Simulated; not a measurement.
# Rh2Pb4, r2SCAN: a self-consistent calculation at fixed positions

Program: an electronic-structure code (development build), plane waves with its own PAW datasets. The cell is strained, with displaced atoms. It was generated, and needn't be a real material.

## Input

Lengths are in Å, energies in eV and positions fractional. Keys for the starting density, mixing and convergence are left out.

```yaml
crystal:
  lattice:
    - [-3.383698, 3.292403, 2.972784]
    - [3.346168, -3.286724, 2.923328]
    - [3.374894, 3.277921, -2.966284]
  atoms:
    - { symbol: Rh, position: [0.229468, 0.244553, 0.003616] }
    - { symbol: Rh, position: [0.730071, 0.721276, 0.981134] }
    - { symbol: Pb, position: [0.666693, 0.146616, 0.821866] }
    - { symbol: Pb, position: [0.161598, 0.321707, 0.489748] }
    - { symbol: Pb, position: [0.320993, 0.82724, 0.16529] }
    - { symbol: Pb, position: [0.827124, 0.670088, 0.499761] }
kpoints:
  mp_grid: { grid: [4, 4, 4], shift: [0.5, 0.0, 0.5] }
magnetization:
  spin_polarized: false
scf:
  occupations: { method: fermi_dirac }
  lower_state_search: "off"
hamiltonian:
  pseudopotentials: { kind: paw }
  xc: r2scan
basis:
  ecutwfc: 500
```

## Result

- Free energy: -60514.5348 eV per cell, -10085.7558 eV per atom (its zero depends on the PAW datasets)
- Energy extrapolated to zero smearing: -60514.4823 eV per cell
- Valence electrons: 90
- k-points at the start of the run: 32
- Spin: not polarised

Electrons near each atom are the smooth valence density's integral over a sphere (radii in Å: Rh 1.40, Pb 1.40). The spheres may overlap, only waves up to 11 Å⁻¹ are summed, and the values aren't ionic charges.

| Atom | Electrons |
|---|---|
| Rh 1 | 16.30 |
| Rh 2 | 16.28 |
| Pb 3 | 12.11 |
| Pb 4 | 12.10 |
| Pb 5 | 12.09 |
| Pb 6 | 12.10 |

Long-wave Fourier components of the smooth valence density, as the integral over the cell of the density times exp(-iG·r), in electrons:

| h k l | d, Å | Re | Im |
|---|---|---|---|
| 1 -1 0 | 4.704 | 18.4 | 1.57 |
| 0 0 1 | 4.692 | 16.8 | 1.05 |
| 1 0 -1 | 4.460 | 3.83 | 0.12 |
| 0 1 0 | 4.404 | -0.43 | 0.44 |
| 1 0 0 | 4.392 | 0.68 | 0.00 |
| 0 1 -1 | 4.384 | -0.12 | -0.49 |
| 1 -1 -1 | 3.360 | 7.14 | 0.13 |
| 1 -1 1 | 3.285 | 5.78 | 1.25 |
| 1 1 -1 | 2.948 | 8.48 | -2.36 |
| 2 -1 -1 | 2.683 | -18.6 | 0.49 |
| 1 0 -2 | 2.677 | 21.7 | -0.64 |
| 1 -2 0 | 2.657 | -23.7 | 1.45 |
| 0 1 1 | 2.655 | 15.8 | 1.49 |
| 2 -1 0 | 2.649 | 19.6 | 0.79 |

This state isn't known to be the ground state.
